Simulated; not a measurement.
# Tb2Cl2O4H4, PBE: a self-consistent calculation at fixed positions

Program: an electronic-structure code (development build), plane waves with its own PAW datasets. The cell is strained, with displaced atoms. It was generated, and needn't be a real material.

## Input

Lengths are in Å, energies in eV and positions fractional. Keys for the starting density, mixing and convergence are left out.

```yaml
crystal:
  lattice:
    - [6.097437, -0.002522, -0.002529]
    - [-0.00152, 3.675842, -0.002691]
    - [-2.290085, -0.003586, 6.19468]
  atoms:
    - { symbol: Tb, position: [0.29266, 0.233608, 0.128505] }
    - { symbol: Tb, position: [0.695485, 0.762418, 0.869055] }
    - { symbol: Cl, position: [0.234836, 0.754752, 0.447042] }
    - { symbol: Cl, position: [0.758977, 0.25445, 0.564006] }
    - { symbol: O, position: [0.106466, 0.750253, 0.902611] }
    - { symbol: O, position: [0.890908, 0.244677, 0.091704] }
    - { symbol: H, position: [0.103812, 0.756718, 0.778281] }
    - { symbol: H, position: [0.872497, 0.241095, 0.209037] }
    - { symbol: O, position: [0.563534, 0.742299, 0.158104] }
    - { symbol: O, position: [0.438232, 0.24843, 0.832846] }
    - { symbol: H, position: [0.688636, 0.731159, 0.302422] }
    - { symbol: H, position: [0.29987, 0.258531, 0.693393] }
kpoints:
  mp_grid: { grid: [3, 5, 3], shift: [0.0, 0.0, 0.0] }
magnetization:
  spin_polarized: false
scf:
  occupations: { method: fermi_dirac }
  lower_state_search: "off"
hamiltonian:
  pseudopotentials: { kind: paw }
  xc: pbe
basis:
  ecutwfc: 420
```

## Result

- Free energy: -24380.6092 eV per cell, -2031.7174 eV per atom (its zero depends on the PAW datasets)
- Energy extrapolated to zero smearing: -24379.8046 eV per cell
- Valence electrons: 80
- k-points at the start of the run: 23
- Spin: not polarised

Electrons near each atom are the smooth valence density's integral over a sphere (radii in Å: Tb 1.40, Cl 1.28, O 0.95, H 0.66). The spheres may overlap, only waves up to 11 Å⁻¹ are summed, and the values aren't ionic charges.

| Atom | Electrons |
|---|---|
| Tb 1 | 16.76 |
| Tb 2 | 16.80 |
| Cl 3 | 6.25 |
| Cl 4 | 6.25 |
| O 5 | 6.02 |
| O 6 | 6.02 |
| H 7 | 1.55 |
| H 8 | 1.54 |
| O 9 | 5.84 |
| O 10 | 5.83 |
| H 11 | 0.99 |
| H 12 | 0.95 |

Long-wave Fourier components of the smooth valence density, as its integral over the cell times exp(-iG·r), in electrons:

| h k l | d, Å | Re | Im |
|---|---|---|---|
| 0 0 1 | 6.194 | 26.4 | 0.92 |
| 1 0 0 | 5.718 | -9.70 | -0.14 |
| 1 0 -1 | 5.196 | 10.8 | 0.85 |
| 0 1 0 | 3.676 | 2.34 | 0.03 |
| 1 0 1 | 3.621 | -16.8 | -0.61 |
| 1 0 -2 | 3.233 | 16.7 | 0.11 |
| 0 1 -1 | 3.163 | 13.6 | 0.01 |
| 0 1 1 | 3.159 | -10.5 | -0.22 |
| 0 0 2 | 3.097 | 1.61 | -0.61 |
| 1 -1 0 | 3.094 | 12.8 | 0.05 |
| 1 1 0 | 3.090 | -13.4 | -1.16 |
| 2 0 -1 | 3.026 | -10.4 | -1.39 |
| 1 1 -1 | 3.001 | -10.0 | -0.87 |
| 1 -1 -1 | 3.001 | 12.5 | 1.46 |

This state isn't known to be the ground state.
